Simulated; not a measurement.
# AuN2Sr4, PBE: a self-consistent calculation at fixed positions

Program: an electronic-structure code (development build), plane waves with its own PAW datasets. The cell is a crystal's, with a point defect. It was generated, and needn't be a real material.

## Input

Lengths are in Å, energies in eV and positions fractional. Keys for the starting density, mixing and convergence are left out.

```yaml
crystal:
  lattice:
    - [3.764808, 0.021754, -0.016208]
    - [1.82786, -9.568392, 0.016599]
    - [0.022425, 0.013632, -5.25387]
  atoms:
    - { symbol: Au, position: [0.004312, 0.100742, 0.289223] }
    - { symbol: "N", position: [0.826012, 0.398065, 0.811634] }
    - { symbol: "N", position: [0.222547, 0.582622, 0.281808] }
    - { symbol: Sr, position: [0.219557, 0.572116, 0.776468] }
    - { symbol: Sr, position: [0.763901, 0.426469, 0.218134] }
    - { symbol: Sr, position: [0.393107, 0.18989, 0.719248] }
    - { symbol: Sr, position: [0.614948, 0.805034, 0.34823] }
kpoints:
  mp_grid: { grid: [5, 2, 4], shift: [0.5, 0.0, 0.5] }
magnetization:
  spin_polarized: false
scf:
  occupations: { method: fermi_dirac }
  lower_state_search: "off"
hamiltonian:
  pseudopotentials: { kind: paw }
  xc: pbe
basis:
  ecutwfc: 420
```

## Result

- Free energy: -28096.5363 eV per cell, -4013.7909 eV per atom (its zero depends on the PAW datasets)
- Energy extrapolated to zero smearing: -28096.4771 eV per cell
- Valence electrons: 69
- k-points at the start of the run: 20
- Spin: not polarised

Electrons near each atom are the smooth valence density's integral over a sphere (radii in Å: Au 1.40, N 1.02, Sr 1.40). The spheres may overlap, only waves up to 11 Å⁻¹ are summed, and the values aren't ionic charges.

| Atom | Electrons |
|---|---|
| Au 1 | 17.81 |
| N 2 | 4.71 |
| N 3 | 4.66 |
| Sr 4 | 8.20 |
| Sr 5 | 8.41 |
| Sr 6 | 8.05 |
| Sr 7 | 8.00 |

Long-wave Fourier components of the smooth valence density, as its integral over the cell times exp(-iG·r), in electrons:

| h k l | d, Å | Re | Im |
|---|---|---|---|
| 0 1 0 | 9.579 | -3.64 | -11.2 |
| 0 0 1 | 5.254 | -6.06 | -14.7 |
| 0 2 0 | 4.789 | 6.65 | -14.7 |
| 0 1 -1 | 4.616 | -9.09 | 9.16 |
| 0 1 1 | 4.596 | -6.27 | -12.8 |
| 1 0 0 | 3.702 | 9.31 | -0.49 |
| 1 1 0 | 3.686 | 6.69 | -8.35 |
| 0 2 -1 | 3.548 | 7.70 | 9.44 |
| 0 2 1 | 3.530 | -0.79 | -0.98 |
| 1 -1 0 | 3.259 | 1.89 | 7.95 |
| 1 2 0 | 3.227 | -7.96 | -12.1 |
| 0 3 0 | 3.193 | -13.4 | -11.9 |
| 1 0 1 | 3.040 | 8.57 | -9.93 |
| 1 1 1 | 3.028 | -12.1 | -10.2 |

This state isn't known to be the ground state.
